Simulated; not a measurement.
# TbIrO6Ba2, PBE: a self-consistent calculation at fixed positions

Program: an electronic-structure code (development build), plane waves with its own PAW datasets. The cell is strained, with displaced atoms. It was generated, and needn't be a real material.

## Input

Lengths are in Å, energies in eV and positions fractional. Keys for the starting density, mixing and convergence are left out.

```yaml
crystal:
  lattice:
    - [-0.081467, 4.284143, 4.263173]
    - [4.128758, 0.034711, 4.146996]
    - [4.197324, 4.236532, -0.033856]
  atoms:
    - { symbol: Tb, position: [0.495586, 0.48688, 0.525021] }
    - { symbol: Ir, position: [0.990059, 0.003168, 0.001241] }
    - { symbol: O, position: [0.733623, 0.23609, 0.246416] }
    - { symbol: O, position: [0.241718, 0.753178, 0.235983] }
    - { symbol: O, position: [0.224483, 0.779805, 0.785137] }
    - { symbol: O, position: [0.787066, 0.221835, 0.738066] }
    - { symbol: O, position: [0.218345, 0.232107, 0.749675] }
    - { symbol: O, position: [0.745863, 0.777016, 0.240803] }
    - { symbol: Ba, position: [0.265718, 0.239884, 0.265674] }
    - { symbol: Ba, position: [0.743656, 0.770468, 0.722397] }
kpoints:
  mp_grid: { grid: [4, 4, 4], shift: [0.0, 0.0, 0.5] }
magnetization:
  spin_polarized: false
scf:
  occupations: { method: fermi_dirac }
  lower_state_search: "off"
hamiltonian:
  pseudopotentials: { kind: paw }
  xc: pbe
basis:
  ecutwfc: 420
```

## Result

- Free energy: -37185.2884 eV per cell, -3718.5288 eV per atom (its zero depends on the PAW datasets)
- Energy extrapolated to zero smearing: -37184.8653 eV per cell
- Valence electrons: 92
- k-points at the start of the run: 32
- Spin: not polarised

Electrons near each atom are the smooth valence density's integral over a sphere (radii in Å: Tb 1.40, Ir 1.40, O 0.95, Ba 1.40). The spheres may overlap, only waves up to 11 Å⁻¹ are summed, and the values aren't ionic charges.

| Atom | Electrons |
|---|---|
| Tb 1 | 17.10 |
| Ir 2 | 16.67 |
| O 3 | 5.66 |
| O 4 | 5.61 |
| O 5 | 5.73 |
| O 6 | 5.69 |
| O 7 | 5.69 |
| O 8 | 5.66 |
| Ba 9 | 7.38 |
| Ba 10 | 7.36 |

Long-wave Fourier components of the smooth valence density, as the integral over the cell of the density times exp(-iG·r), in electrons:

| h k l | d, Å | Re | Im |
|---|---|---|---|
| 1 0 0 | 4.970 | 0.05 | 0.46 |
| 0 0 1 | 4.897 | -1.70 | 2.01 |
| 1 1 1 | 4.843 | 4.73 | 1.34 |
| 0 1 0 | 4.791 | 3.48 | -1.57 |
| 1 0 1 | 4.242 | 26.3 | 0.68 |
| 1 1 0 | 4.219 | 26.4 | 2.67 |
| 0 1 1 | 4.202 | 26.4 | 1.73 |
| 1 0 -1 | 3.032 | 19.4 | -1.95 |
| 2 1 1 | 3.021 | 19.6 | -0.41 |
| 1 -1 0 | 2.989 | 19.4 | 1.33 |
| 1 1 2 | 2.982 | 19.0 | -1.14 |
| 0 1 -1 | 2.963 | 18.5 | 3.18 |
| 1 2 1 | 2.926 | 19.5 | 1.32 |
| 2 1 0 | 2.584 | -3.26 | -1.31 |

This state isn't known to be the ground state. Spin polarisation was switched off, and a magnetic state may lie much lower.
